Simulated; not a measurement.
# NiSnF6, r2SCAN +U: a self-consistent calculation at fixed positions

Program: an electronic-structure code (development build), plane waves with its own PAW datasets. The cell is strained, with displaced atoms. It was generated, and needn't be a real material.

## Input

Lengths are in Å, energies in eV and positions fractional. Keys for the starting density, mixing and convergence are left out.

```yaml
crystal:
  lattice:
    - [2.44574, 4.155447, 0.063563]
    - [-2.655788, 4.276719, -0.078764]
    - [-2.459036, 1.458179, 4.49833]
  atoms:
    - { symbol: Ni, position: [0.482423, 0.012651, 0.499744] }
    - { symbol: Sn, position: [0.002969, 0.999729, 0.001121] }
    - { symbol: F, position: [0.412158, 0.569788, 0.250397] }
    - { symbol: F, position: [0.010486, 0.159913, 0.26133] }
    - { symbol: F, position: [0.808681, 0.756498, 0.267655] }
    - { symbol: F, position: [0.577132, 0.437091, 0.753339] }
    - { symbol: F, position: [0.993775, 0.816998, 0.743385] }
    - { symbol: F, position: [0.191712, 0.222705, 0.761004] }
kpoints:
  mp_grid: { grid: [4, 5, 4], shift: [0.0, 0.0, 0.5] }
magnetization:
  spin_polarized: true
scf:
  occupations: { method: fermi_dirac, width: 0.0568 }
hamiltonian:
  pseudopotentials: { kind: paw }
  xc: r2scan
  hubbard:
    projectors: all-electron-ortho-atomic
    sites: [{ species: Ni, l: d, u_eff: 2.85 }]
basis:
  ecutwfc: 500
```

## Result

- Free energy: -16742.5399 eV per cell, -2092.8175 eV per atom (its zero depends on the PAW datasets)
- Energy extrapolated to zero smearing: -16742.5399 eV per cell
- Valence electrons: 74
- k-points at the start of the run: 40
- Spin: collinear
- Total spin moment of the cell: about 2.0 μB

Electrons near each atom are the smooth valence density's integral over a sphere (radii in Å: Ni 1.38, Sn 1.40, F 0.96). The spheres may overlap, only waves up to 11 Å⁻¹ are summed, and the values aren't ionic charges. The spin moments are the program's own, from other spheres that don't overlap.

| Atom | Electrons | Spin moment, μB |
|---|---|---|
| Ni 1 | 16.47 | 1.83 |
| Sn 2 | 13.30 | 0.00 |
| F 3 | 6.76 | 0.02 |
| F 4 | 6.78 | 0.02 |
| F 5 | 6.75 | 0.02 |
| F 6 | 6.74 | 0.02 |
| F 7 | 6.74 | 0.02 |
| F 8 | 6.82 | 0.02 |

Eigenvalues of the Hubbard occupation matrices (spin up; spin down):

- Ni 1 3d: 1.00 1.00 1.00 1.00 1.00; 0.06 0.07 1.00 1.00 1.00

Long-wave Fourier components of the smooth valence density, as the integral over the cell of the density times exp(-iG·r), in electrons:

| h k l | d, Å | Re | Im |
|---|---|---|---|
| 0 0 1 | 4.567 | -5.80 | -0.07 |
| 0 1 1 | 4.176 | 1.07 | -0.02 |
| 1 0 0 | 4.128 | 1.15 | -2.34 |
| 1 1 0 | 4.028 | 1.59 | -0.85 |
| 0 1 0 | 3.821 | 19.7 | -0.37 |
| 1 1 1 | 3.586 | 19.2 | -0.37 |
| 1 0 -1 | 3.549 | 17.7 | 0.71 |
| 1 0 1 | 2.733 | 23.3 | 0.27 |
| 1 1 -1 | 2.659 | 23.4 | 0.24 |
| 0 1 2 | 2.653 | 23.8 | -1.45 |
| 1 -1 -1 | 2.546 | 4.75 | 2.35 |
| 1 2 1 | 2.511 | 6.45 | -1.99 |
| 2 1 0 | 2.410 | 7.21 | 0.80 |
| 0 1 -1 | 2.387 | -10.5 | 0.30 |

This state isn't known to be the ground state.
